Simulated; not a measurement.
# DyRu2Si2, r2SCAN: a self-consistent calculation at fixed positions

Program: an electronic-structure code (development build), plane waves with its own PAW datasets. The cell is a slab in vacuum. It was generated, and needn't be a real material.

## Input

Lengths are in Å, energies in eV and positions fractional. Keys for the starting density, mixing and convergence are left out.

```yaml
crystal:
  lattice:
    - [5.463839, 0.0, 0.0]
    - [-1.663364, -3.852389, 0.0]
    - [0.0, 0.0, 12.850788]
  atoms:
    - { symbol: Dy, position: [0.034952, 0.954829, 0.038432] }
    - { symbol: Ru, position: [0.773428, 0.816053, 0.274049] }
    - { symbol: Ru, position: [0.60859, 0.27444, 0.114292] }
    - { symbol: Si, position: [0.485889, 0.74321, 0.136871] }
    - { symbol: Si, position: [0.980307, 0.41948, 0.226665] }
kpoints:
  mp_grid: { grid: [4, 5, 1], shift: [0.0, 0.0, 0.0] }
magnetization:
  spin_polarized: false
scf:
  occupations: { method: fermi_dirac }
  lower_state_search: standard
hamiltonian:
  pseudopotentials: { kind: paw }
  xc: r2scan
basis:
  ecutwfc: 500
```

## Result

- Free energy: -23670.3566 eV per cell, -4734.0713 eV per atom (its zero depends on the PAW datasets)
- Energy extrapolated to zero smearing: -23670.1489 eV per cell
- Valence electrons: 60
- k-points at the start of the run: 11
- Spin: not polarised

Electrons near each atom are the smooth valence density's integral over a sphere (radii in Å: Dy 1.40, Ru 1.40, Si 1.40). The spheres may overlap, only waves up to 11 Å⁻¹ are summed, and the values aren't ionic charges.

| Atom | Electrons |
|---|---|
| Dy 1 | 17.77 |
| Ru 2 | 15.14 |
| Ru 3 | 15.54 |
| Si 4 | 4.15 |
| Si 5 | 3.46 |

Long-wave Fourier components of the smooth valence density, as its integral over the cell times exp(-iG·r), in electrons:

| h k l | d, Å | Re | Im |
|---|---|---|---|
| 0 0 1 | 12.851 | 31.1 | -36.9 |
| 0 0 2 | 6.425 | 0.53 | -22.2 |
| 1 0 0 | 5.016 | 7.40 | 18.0 |
| 1 0 1 | 4.673 | 23.0 | 1.30 |
| 1 0 -1 | 4.673 | -11.2 | 0.62 |
| 0 0 3 | 4.284 | 7.34 | -8.71 |
| 1 0 2 | 3.954 | 10.7 | -9.09 |
| 1 0 -2 | 3.954 | 5.81 | -17.3 |
| 1 -1 0 | 3.890 | 16.3 | -11.7 |
| 0 1 0 | 3.852 | 15.3 | 4.02 |
| 1 -1 1 | 3.723 | 2.60 | -21.9 |
| 1 -1 -1 | 3.723 | 9.27 | -4.88 |
| 0 1 1 | 3.690 | 15.4 | -10.4 |
| 0 1 -1 | 3.690 | 6.84 | 0.19 |

This state isn't known to be the ground state.
